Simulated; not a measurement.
# SrGaHSn, PBE0 with spin-orbit coupling: a self-consistent calculation at fixed positions

Program: an electronic-structure code (development build), plane waves with its own PAW datasets. The cell is a known structure type with other elements put in, at an estimated volume. It was generated, and needn't be a real material.

## Input

Lengths are in Å, energies in eV and positions fractional. Keys for the starting density, mixing and convergence are left out.

```yaml
crystal:
  lattice:
    - [2.161814, 3.74437, 0.0]
    - [-2.161814, 3.74437, 0.0]
    - [0.0, 0.0, 5.164382]
  atoms:
    - { symbol: Sr, position: [0.0, 0.0, 0.0] }
    - { symbol: Ga, position: [0.6667, 0.6666, 0.5494] }
    - { symbol: H, position: [0.6667, 0.6666, 0.9031] }
    - { symbol: Sn, position: [0.3333, 0.3334, 0.4444] }
kpoints:
  mp_grid: { grid: [3, 3, 2], shift: [0, 0, 0] }
magnetization:
  noncollinear: true
  spin_orbit: true
scf:
  occupations: { method: fermi_dirac, width: 0.0404 }
hamiltonian:
  pseudopotentials: { kind: paw_fr }
  xc: pbe0
basis:
  ecutwfc: 420
```

## Result

The hybrid ran on the mesh above. Its free energy and density were then corrected to a 5×5×4 mesh, by adding the change that a PBE run showed between the two meshes.

- Free energy: -13371.9375 eV per cell, -3342.9844 eV per atom (its zero depends on the PAW datasets)
- Valence electrons: 38
- k-points at the start of the run: 8
- Spin: spinor wavefunctions, with every site's spin moment under 0.01 μB

Electrons near each atom are the smooth valence density's integral over a sphere (radii in Å: Sr 1.40, Ga 1.40, H 0.66, Sn 1.40). The spheres may overlap, only waves up to 11 Å⁻¹ are summed, and the values aren't ionic charges.

| Atom | Electrons |
|---|---|
| Sr 1 | 8.01 |
| Ga 2 | 12.22 |
| H 3 | 0.66 |
| Sn 4 | 12.55 |

Long-wave Fourier components of the smooth valence density, as its integral over the cell times exp(-iG·r), in electrons:

| h k l | d, Å | Re | Im |
|---|---|---|---|
| 0 0 1 | 5.164 | -13.4 | 0.03 |
| 0 1 0 | 3.744 | -4.63 | 1.03 |
| 1 0 0 | 3.744 | -4.62 | 1.03 |
| 1 1 0 | 3.744 | -4.62 | -1.03 |
| 0 1 1 | 3.031 | 7.32 | -0.47 |
| 0 1 -1 | 3.031 | 17.8 | -0.13 |
| 1 0 1 | 3.031 | 7.31 | -0.47 |
| 1 0 -1 | 3.031 | 17.8 | -0.13 |
| 1 1 1 | 3.031 | 17.8 | 0.13 |
| 1 1 -1 | 3.031 | 7.31 | 0.47 |
| 0 0 2 | 2.582 | 16.2 | 0.27 |
| 1 -1 0 | 2.162 | 16.3 | 0.00 |
| 1 2 0 | 2.162 | 16.3 | 0.00 |
| 2 1 0 | 2.162 | 16.3 | 0.00 |

This state isn't known to be the ground state.
